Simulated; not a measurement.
# Se4HgIn2, r2SCAN: a self-consistent calculation at fixed positions

Program: an electronic-structure code (development build), plane waves with its own PAW datasets. The cell is strained, with displaced atoms. It was generated, and needn't be a real material.

## Input

Lengths are in Å, energies in eV and positions fractional. Keys for the starting density, mixing and convergence are left out.

```yaml
crystal:
  lattice:
    - [-0.066217, 5.73426, -0.085949]
    - [5.696009, -0.066217, 0.073568]
    - [2.739593, 2.921999, -5.801762]
  atoms:
    - { symbol: Se, position: [0.380495, 0.406766, 0.71774] }
    - { symbol: Se, position: [0.574012, 0.079632, 0.276188] }
    - { symbol: Se, position: [0.900199, 0.865959, 0.751294] }
    - { symbol: Se, position: [0.123658, 0.631076, 0.287469] }
    - { symbol: Hg, position: [0.979683, 0.006798, 0.019472] }
    - { symbol: In, position: [0.766378, 0.295324, 0.48365] }
    - { symbol: In, position: [0.538831, 0.492893, 0.005347] }
kpoints:
  mp_grid: { grid: [4, 4, 3], shift: [0.0, 0.0, 0.5] }
magnetization:
  spin_polarized: false
scf:
  occupations: { method: gaussian, width: 0.0528 }
  lower_state_search: "off"
hamiltonian:
  pseudopotentials: { kind: paw }
  xc: r2scan
basis:
  ecutwfc: 500
```

## Result

- Free energy: -46966.7123 eV per cell, -6709.5303 eV per atom (its zero depends on the PAW datasets)
- Energy extrapolated to zero smearing: -46966.7123 eV per cell
- Valence electrons: 110
- k-points at the start of the run: 26
- Spin: not polarised

Electrons near each atom are the smooth valence density's integral over a sphere (radii in Å: Se 1.40, Hg 1.40, In 1.40). The spheres may overlap, only waves up to 11 Å⁻¹ are summed, and the values aren't ionic charges.

| Atom | Electrons |
|---|---|
| Se 1 | 15.13 |
| Se 2 | 15.15 |
| Se 3 | 15.16 |
| Se 4 | 15.20 |
| Hg 5 | 18.74 |
| In 6 | 11.64 |
| In 7 | 11.52 |

Long-wave Fourier components of the smooth valence density, as the integral over the cell of the density times exp(-iG·r), in electrons:

| h k l | d, Å | Re | Im |
|---|---|---|---|
| 0 0 1 | 5.792 | 8.82 | -3.22 |
| 1 0 1 | 5.199 | 6.43 | -0.33 |
| 0 1 0 | 5.162 | 3.85 | -4.88 |
| 1 0 0 | 5.077 | 6.17 | 10.0 |
| 0 1 1 | 5.059 | 11.0 | 2.72 |
| 1 -1 0 | 4.086 | 14.3 | -3.45 |
| 1 1 1 | 3.994 | 13.5 | 3.77 |
| 1 -1 1 | 3.402 | 31.7 | 46.1 |
| 1 1 2 | 3.293 | 27.3 | -49.9 |
| 1 1 0 | 3.284 | 26.4 | 40.3 |
| 1 -1 -1 | 3.278 | 31.4 | -42.7 |
| 1 0 2 | 3.247 | 4.37 | 15.4 |
| 0 1 -1 | 3.234 | 10.1 | 12.0 |
| 1 0 -1 | 3.159 | 6.61 | -3.17 |

This state isn't known to be the ground state.
